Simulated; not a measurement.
# SiK4Sb2, PBE: a self-consistent calculation at fixed positions

Program: an electronic-structure code (development build), plane waves with its own PAW datasets. The cell is disordered. It was generated, and needn't be a real material.

## Input

Lengths are in Å, energies in eV and positions fractional. Keys for the starting density, mixing and convergence are left out.

```yaml
crystal:
  lattice:
    - [5.595457, 0.505846, 1.278711]
    - [0.798296, 7.123992, 1.027741]
    - [0.199866, -1.82681, 6.566197]
  atoms:
    - { symbol: Si, position: [0.992556, 0.013945, 0.772648] }
    - { symbol: K, position: [0.23165, 0.553507, 0.50022] }
    - { symbol: K, position: [0.4313, 0.243312, 0.862545] }
    - { symbol: Sb, position: [0.640807, 0.770816, 0.696036] }
    - { symbol: Sb, position: [0.246074, 0.743323, 0.032285] }
    - { symbol: K, position: [0.79005, 0.533034, 0.098669] }
    - { symbol: K, position: [0.757501, 0.085677, 0.310616] }
kpoints:
  mp_grid: { grid: [4, 3, 3], shift: [0.5, 0.0, 0.5] }
magnetization:
  spin_polarized: false
scf:
  occupations: { method: fermi_dirac }
  lower_state_search: "off"
hamiltonian:
  pseudopotentials: { kind: paw }
  xc: pbe
basis:
  ecutwfc: 420
```

## Result

- Free energy: -19755.5390 eV per cell, -2822.2199 eV per atom (its zero depends on the PAW datasets)
- Energy extrapolated to zero smearing: -19755.4767 eV per cell
- Valence electrons: 70
- k-points at the start of the run: 18
- Spin: not polarised

Electrons near each atom are the smooth valence density's integral over a sphere (radii in Å: Si 1.40, K 1.40, Sb 1.40). The spheres may overlap, only waves up to 11 Å⁻¹ are summed, and the values aren't ionic charges.

| Atom | Electrons |
|---|---|
| Si 1 | 2.81 |
| K 2 | 7.86 |
| K 3 | 7.87 |
| Sb 4 | 13.04 |
| Sb 5 | 13.10 |
| K 6 | 7.87 |
| K 7 | 7.84 |

Long-wave Fourier components of the smooth valence density, as its integral over the cell times exp(-iG·r), in electrons:

| h k l | d, Å | Re | Im |
|---|---|---|---|
| 0 1 0 | 6.939 | -3.45 | 19.1 |
| 0 0 1 | 6.543 | 9.80 | 7.30 |
| 1 0 0 | 5.429 | -8.31 | 1.26 |
| 0 1 -1 | 5.261 | 4.14 | 0.66 |
| 1 1 0 | 4.946 | 3.57 | 6.67 |
| 1 0 1 | 4.826 | 0.61 | -17.7 |
| 0 1 1 | 4.379 | -7.12 | 5.49 |
| 1 1 1 | 4.156 | 10.5 | -19.3 |
| 1 -1 0 | 3.820 | -5.15 | 7.31 |
| 1 -1 1 | 3.793 | -9.34 | -2.91 |
| 1 1 -1 | 3.764 | 4.28 | 6.62 |
| 1 0 -1 | 3.736 | -1.21 | 3.64 |
| 0 2 0 | 3.469 | -11.1 | -9.94 |
| 1 2 0 | 3.345 | 14.5 | 5.21 |

This state isn't known to be the ground state.
